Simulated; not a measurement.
# Ge4Rh4Lu4, a composed functional: a self-consistent calculation at fixed positions

Program: an electronic-structure code (development build), plane waves with its own PAW datasets. The cell is strained, with displaced atoms. It was generated, and needn't be a real material.

## Input

Lengths are in Å, energies in eV and positions fractional. Keys for the starting density, mixing and convergence are left out.

```yaml
crystal:
  lattice:
    - [6.719043, -0.010027, 0.025512]
    - [-0.006276, 4.175066, -0.007882]
    - [0.028379, -0.014009, 7.470094]
  atoms:
    - { symbol: Ge, position: [0.786847, 0.254833, 0.605958] }
    - { symbol: Ge, position: [0.715009, 0.74867, 0.10263] }
    - { symbol: Ge, position: [0.291877, 0.251969, 0.883489] }
    - { symbol: Ge, position: [0.209231, 0.736119, 0.390631] }
    - { symbol: Rh, position: [0.154159, 0.238119, 0.554819] }
    - { symbol: Rh, position: [0.329506, 0.753108, 0.057924] }
    - { symbol: Rh, position: [0.652937, 0.256056, 0.941349] }
    - { symbol: Rh, position: [0.852277, 0.745741, 0.435908] }
    - { symbol: Lu, position: [0.509161, 0.251349, 0.296926] }
    - { symbol: Lu, position: [0.99351, 0.743014, 0.801787] }
    - { symbol: Lu, position: [0.999821, 0.238584, 0.19346] }
    - { symbol: Lu, position: [0.495602, 0.748681, 0.695989] }
kpoints:
  mp_grid: { grid: [3, 4, 3], shift: [0.5, 0.0, 0.0] }
magnetization:
  spin_polarized: false
scf:
  occupations: { method: methfessel_paxton, width: 0.0114 }
  lower_state_search: "off"
hamiltonian:
  pseudopotentials: { kind: paw }
  xc: { exchange: { rpw86: 0.35, pbe: 0.65 }, correlation: pbesol }
basis:
  ecutwfc: 420
```

## Result

- Free energy: -102048.6100 eV per cell, -8504.0508 eV per atom (its zero depends on the PAW datasets)
- Energy extrapolated to zero smearing: -102048.6099 eV per cell
- Valence electrons: 224
- k-points at the start of the run: 19
- Spin: not polarised

Electrons near each atom are the smooth valence density's integral over a sphere (radii in Å: Ge 1.40, Rh 1.40, Lu 1.40). The spheres may overlap, only waves up to 11 Å⁻¹ are summed, and the values aren't ionic charges.

| Atom | Electrons |
|---|---|
| Ge 1 | 13.36 |
| Ge 2 | 13.36 |
| Ge 3 | 13.37 |
| Ge 4 | 13.42 |
| Rh 5 | 16.54 |
| Rh 6 | 16.49 |
| Rh 7 | 16.56 |
| Rh 8 | 16.54 |
| Lu 9 | 22.95 |
| Lu 10 | 22.96 |
| Lu 11 | 22.97 |
| Lu 12 | 22.95 |

Long-wave Fourier components of the smooth valence density, as the integral over the cell of the density times exp(-iG·r), in electrons:

| h k l | d, Å | Re | Im |
|---|---|---|---|
| 0 0 1 | 7.470 | 0.91 | -0.22 |
| 1 0 0 | 6.719 | 1.86 | 0.59 |
| 1 0 1 | 5.014 | -10.0 | -1.00 |
| 1 0 -1 | 4.977 | -11.8 | 1.84 |
| 0 1 0 | 4.175 | -0.96 | 0.04 |
| 0 0 2 | 3.735 | -15.0 | -0.68 |
| 0 1 -1 | 3.650 | 27.3 | 1.25 |
| 0 1 1 | 3.639 | -26.6 | -1.81 |
| 1 -1 0 | 3.551 | -0.66 | -3.28 |
| 1 1 0 | 3.541 | 2.77 | 1.23 |
| 2 0 0 | 3.359 | 18.5 | -0.07 |
| 1 0 2 | 3.275 | 13.6 | -0.16 |
| 1 0 -2 | 3.254 | -9.65 | -0.71 |
| 1 -1 1 | 3.216 | -4.00 | -0.89 |

This state isn't known to be the ground state.
